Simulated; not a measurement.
# V2F6, r2SCAN +U: a self-consistent calculation at fixed positions

Program: an electronic-structure code (development build), plane waves with its own PAW datasets. The cell is a known structure type with other elements put in, at an estimated volume. It was generated, and needn't be a real material.

## Input

Lengths are in Å, energies in eV and positions fractional. Keys for the starting density, mixing and convergence are left out.

```yaml
crystal:
  lattice:
    - [3.85061129, 3.85061129, 0.0]
    - [0.0, 3.85061129, 3.85061129]
    - [3.85061129, 0.0, 3.85061129]
  atoms:
    - { symbol: V, position: [0.0, 0.0, 0.0] }
    - { symbol: V, position: [0.5, 0.5, 0.5] }
    - { symbol: F, position: [0.25, 0.75, 0.25] }
    - { symbol: F, position: [0.75, 0.25, 0.75] }
    - { symbol: F, position: [0.25, 0.25, 0.75] }
    - { symbol: F, position: [0.75, 0.75, 0.25] }
    - { symbol: F, position: [0.25, 0.75, 0.75] }
    - { symbol: F, position: [0.75, 0.25, 0.25] }
kpoints:
  mp_grid: { grid: [4, 4, 4], shift: [0.0, 0.0, 0.0] }
magnetization:
  spin_polarized: true
scf:
  occupations: { method: gaussian, width: 0.0507 }
hamiltonian:
  pseudopotentials: { kind: paw }
  xc: r2scan
  hubbard:
    projectors: all-electron-ortho-atomic
    sites: [{ species: V, l: d, u_eff: 1.91 }]
basis:
  ecutwfc: 500
```

## Result

- Free energy: -10699.5176 eV per cell, -1337.4397 eV per atom (its zero depends on the PAW datasets)
- Energy extrapolated to zero smearing: -10699.5176 eV per cell
- Valence electrons: 68
- k-points at the start of the run: 36 (the crystal's symmetry wasn't imposed)
- Spin: collinear
- Total spin moment of the cell: about 0.0 μB

Electrons near each atom are the smooth valence density's integral over a sphere (radii in Å: V 1.40, F 0.96). The spheres may overlap, only waves up to 11 Å⁻¹ are summed, and the values aren't ionic charges. The spin moments are the program's own, from other spheres that don't overlap.

| Atom | Electrons | Spin moment, μB |
|---|---|---|
| V 1 | 12.89 | 1.53 |
| V 2 | 12.89 | -1.53 |
| F 3 | 6.80 | 0.00 |
| F 4 | 6.80 | 0.00 |
| F 5 | 6.80 | 0.00 |
| F 6 | 6.80 | 0.00 |
| F 7 | 6.80 | 0.00 |
| F 8 | 6.80 | 0.00 |

Long-wave Fourier components of the smooth valence density, as the integral over the cell of the density times exp(-iG·r), in electrons:

| h k l | d, Å | Re | Im |
|---|---|---|---|
| 0 1 0 | 4.446 | -0.03 | 0.00 |
| 0 0 1 | 4.446 | 0.03 | 0.00 |
| 1 0 1 | 3.851 | 30.9 | 0.00 |
| 1 1 0 | 3.851 | 30.9 | 0.00 |
| 0 1 1 | 3.851 | 30.9 | 0.00 |
| 0 1 -1 | 2.723 | 4.88 | 0.00 |
| 1 0 -1 | 2.723 | 4.77 | 0.00 |
| 1 1 2 | 2.723 | 4.77 | 0.00 |
| 1 2 1 | 2.723 | 4.77 | 0.00 |
| 1 -1 0 | 2.723 | 4.77 | 0.00 |
| 2 1 1 | 2.723 | 4.67 | 0.00 |
| 0 2 1 | 2.322 | -0.12 | 0.00 |
| 1 2 0 | 2.322 | -0.05 | 0.00 |
| 1 -1 1 | 2.322 | -0.05 | 0.00 |

This state isn't known to be the ground state.
